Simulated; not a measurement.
# Li4Pt2, r2SCAN: a self-consistent calculation at fixed positions

Program: an electronic-structure code (development build), plane waves with its own PAW datasets. The cell is strained, with displaced atoms. It was generated, and needn't be a real material.

## Input

Lengths are in Å, energies in eV and positions fractional. Keys for the starting density, mixing and convergence are left out.

```yaml
crystal:
  lattice:
    - [4.216813, 0.058433, 0.050042]
    - [-2.026168, 3.766814, 2.775745]
    - [2.089436, -3.647053, 2.661716]
  atoms:
    - { symbol: Li, position: [0.34623, 0.07197, 0.402018] }
    - { symbol: Li, position: [0.337692, 0.579963, 0.907795] }
    - { symbol: Li, position: [0.630606, 0.441832, 0.086197] }
    - { symbol: Li, position: [0.631133, 0.890585, 0.604416] }
    - { symbol: Pt, position: [0.031508, 0.009911, 0.975737] }
    - { symbol: Pt, position: [0.963312, 0.479618, 0.492968] }
kpoints:
  mp_grid: { grid: [5, 4, 4], shift: [0.5, 0.0, 0.0] }
magnetization:
  spin_polarized: false
scf:
  occupations: { method: fermi_dirac, width: 0.0492 }
  lower_state_search: "off"
hamiltonian:
  pseudopotentials: { kind: paw }
  xc: r2scan
basis:
  ecutwfc: 500
```

## Result

- Free energy: -25897.1086 eV per cell, -4316.1848 eV per atom (its zero depends on the PAW datasets)
- Energy extrapolated to zero smearing: -25897.1046 eV per cell
- Valence electrons: 48
- k-points at the start of the run: 42
- Spin: not polarised

Electrons near each atom are the smooth valence density's integral over a sphere (radii in Å: Li 1.40, Pt 1.40). The spheres may overlap, only waves up to 11 Å⁻¹ are summed, and the values aren't ionic charges.

| Atom | Electrons |
|---|---|
| Li 1 | 2.83 |
| Li 2 | 2.87 |
| Li 3 | 2.85 |
| Li 4 | 2.89 |
| Pt 5 | 16.99 |
| Pt 6 | 16.98 |

Long-wave Fourier components of the smooth valence density, as its integral over the cell times exp(-iG·r), in electrons:

| h k l | d, Å | Re | Im |
|---|---|---|---|
| 0 1 0 | 4.486 | -0.22 | -1.99 |
| 0 0 1 | 4.304 | 0.03 | 1.70 |
| 0 1 -1 | 3.732 | 21.9 | -1.71 |
| 1 0 0 | 3.713 | 20.1 | -0.04 |
| 1 -1 1 | 3.629 | 21.9 | 1.96 |
| 1 0 1 | 3.367 | 0.25 | -3.89 |
| 1 -1 0 | 3.294 | 0.36 | -2.73 |
| 0 1 1 | 2.716 | 12.5 | 2.41 |
| 1 1 0 | 2.562 | 0.10 | -6.09 |
| 1 -2 1 | 2.477 | -0.68 | 1.66 |
| 1 0 -1 | 2.463 | -0.27 | -4.56 |
| 1 -1 2 | 2.442 | 0.53 | -1.01 |
| 0 2 -1 | 2.300 | 0.95 | -3.73 |
| 0 2 0 | 2.243 | 18.4 | 1.02 |

This state isn't known to be the ground state.
